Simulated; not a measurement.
# Eu4H8, a composed functional: a self-consistent calculation at fixed positions

Program: an electronic-structure code (development build), plane waves with its own PAW datasets. The cell is disordered. It was generated, and needn't be a real material.

## Input

Lengths are in Å, energies in eV and positions fractional. Keys for the starting density, mixing and convergence are left out.

```yaml
crystal:
  lattice:
    - [5.004688, -0.712679, -0.251054]
    - [0.858321, 6.229052, -0.576851]
    - [0.242884, 0.265044, 5.807872]
  atoms:
    - { symbol: Eu, position: [0.013862, 0.925207, 0.313398] }
    - { symbol: Eu, position: [0.519741, 0.161147, 0.658614] }
    - { symbol: Eu, position: [0.131346, 0.624872, 0.801956] }
    - { symbol: Eu, position: [0.639258, 0.459587, 0.17367] }
    - { symbol: H, position: [0.642645, 0.082848, 0.052263] }
    - { symbol: H, position: [0.914473, 0.284433, 0.455273] }
    - { symbol: H, position: [0.341261, 0.647673, 0.432483] }
    - { symbol: H, position: [0.90926, 0.289405, 0.876] }
    - { symbol: H, position: [0.09833, 0.006168, 0.758339] }
    - { symbol: H, position: [0.580063, 0.599759, 0.577873] }
    - { symbol: H, position: [0.467116, 0.053672, 0.220439] }
    - { symbol: H, position: [0.642342, 0.637285, 0.802323] }
kpoints:
  mp_grid: { grid: [4, 3, 3], shift: [0.5, 0.5, 0.5] }
magnetization:
  spin_polarized: false
scf:
  occupations: { method: fermi_dirac, width: 0.1223 }
  lower_state_search: standard
hamiltonian:
  pseudopotentials: { kind: paw }
  xc: { exchange: r2scan, correlation: pbe }
basis:
  ecutwfc: 500
```

## Result

- Free energy: -35214.8265 eV per cell, -2934.5689 eV per atom (its zero depends on the PAW datasets)
- Energy extrapolated to zero smearing: -35214.4984 eV per cell
- Valence electrons: 76
- k-points at the start of the run: 18
- Spin: not polarised

Electrons near each atom are the smooth valence density's integral over a sphere (radii in Å: Eu 1.40, H 0.66). The spheres may overlap, only waves up to 11 Å⁻¹ are summed, and the values aren't ionic charges.

| Atom | Electrons |
|---|---|
| Eu 1 | 14.68 |
| Eu 2 | 14.67 |
| Eu 3 | 14.70 |
| Eu 4 | 14.70 |
| H 5 | 0.63 |
| H 6 | 0.63 |
| H 7 | 0.61 |
| H 8 | 0.62 |
| H 9 | 0.62 |
| H 10 | 0.57 |
| H 11 | 0.59 |
| H 12 | 0.60 |

Long-wave Fourier components of the smooth valence density, as its integral over the cell times exp(-iG·r), in electrons:

| h k l | d, Å | Re | Im |
|---|---|---|---|
| 0 1 0 | 6.309 | -3.48 | 0.16 |
| 0 0 1 | 5.814 | -2.51 | 0.71 |
| 1 0 0 | 5.061 | -0.33 | 2.32 |
| 0 1 -1 | 4.364 | -16.9 | 7.00 |
| 0 1 1 | 4.191 | -11.8 | 0.53 |
| 1 -1 0 | 3.949 | -5.00 | -24.0 |
| 1 1 0 | 3.947 | 17.3 | 17.2 |
| 1 0 -1 | 3.845 | -12.0 | 7.02 |
| 1 0 1 | 3.790 | 13.7 | -2.73 |
| 1 1 -1 | 3.323 | 18.6 | 13.6 |
| 1 -1 1 | 3.288 | -8.57 | -23.1 |
| 1 -1 -1 | 3.245 | 4.87 | 26.2 |
| 1 1 1 | 3.211 | -15.7 | -22.6 |
| 0 2 0 | 3.155 | 10.5 | -8.81 |

This state isn't known to be the ground state.
